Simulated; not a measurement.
# S2Na4, a composed functional: a self-consistent calculation at fixed positions

Program: an electronic-structure code (development build), plane waves with its own PAW datasets. The cell is disordered. It was generated, and needn't be a real material.

## Input

Lengths are in Å, energies in eV and positions fractional. Keys for the starting density, mixing and convergence are left out.

```yaml
crystal:
  lattice:
    - [5.633985, 0.387406, 0.974546]
    - [-0.848704, 5.945349, -1.060859]
    - [-0.188749, 0.211337, 5.544063]
  atoms:
    - { symbol: S, position: [0.972722, 0.316234, 0.373163] }
    - { symbol: S, position: [0.964095, 0.665467, 0.155512] }
    - { symbol: Na, position: [0.591033, 0.970181, 0.469985] }
    - { symbol: Na, position: [0.49248, 0.441321, 0.295954] }
    - { symbol: Na, position: [0.191693, 0.292075, 0.829321] }
    - { symbol: Na, position: [0.041772, 0.762486, 0.660997] }
kpoints:
  mp_grid: { grid: [3, 3, 4], shift: [0.0, 0.5, 0.5] }
magnetization:
  spin_polarized: false
scf:
  occupations: { method: gaussian, width: 0.0169 }
  lower_state_search: "off"
hamiltonian:
  pseudopotentials: { kind: paw }
  xc: { exchange: r2scan, correlation: pbesol }
basis:
  ecutwfc: 500
```

## Result

- Free energy: -7781.4427 eV per cell, -1296.9071 eV per atom (its zero depends on the PAW datasets)
- Energy extrapolated to zero smearing: -7781.4427 eV per cell
- Valence electrons: 48
- k-points at the start of the run: 18
- Spin: not polarised

Electrons near each atom are the smooth valence density's integral over a sphere (radii in Å: S 1.32, Na 1.40). The spheres may overlap, only waves up to 11 Å⁻¹ are summed, and the values aren't ionic charges.

| Atom | Electrons |
|---|---|
| S 1 | 5.16 |
| S 2 | 5.17 |
| Na 3 | 8.20 |
| Na 4 | 8.17 |
| Na 5 | 8.20 |
| Na 6 | 8.23 |

Long-wave Fourier components of the smooth valence density, as its integral over the cell times exp(-iG·r), in electrons:

| h k l | d, Å | Re | Im |
|---|---|---|---|
| 0 1 0 | 6.024 | -5.60 | -1.39 |
| 1 0 0 | 5.655 | 5.83 | -3.61 |
| 0 0 1 | 5.458 | -11.1 | -2.93 |
| 0 1 -1 | 4.309 | -4.50 | -10.1 |
| 1 -1 0 | 4.307 | 2.70 | -0.76 |
| 1 0 1 | 4.204 | 14.5 | 4.37 |
| 1 1 0 | 3.961 | -8.54 | 10.7 |
| 0 1 1 | 3.824 | -8.21 | 3.10 |
| 1 -1 1 | 3.728 | 7.75 | -1.91 |
| 1 0 -1 | 3.699 | -3.99 | -16.5 |
| 1 1 1 | 3.222 | -2.56 | -10.7 |
| 1 1 -1 | 3.190 | 1.26 | 2.80 |
| 1 -1 -1 | 3.116 | 6.34 | -1.65 |
| 0 2 0 | 3.012 | -4.35 | 10.9 |

This state isn't known to be the ground state.
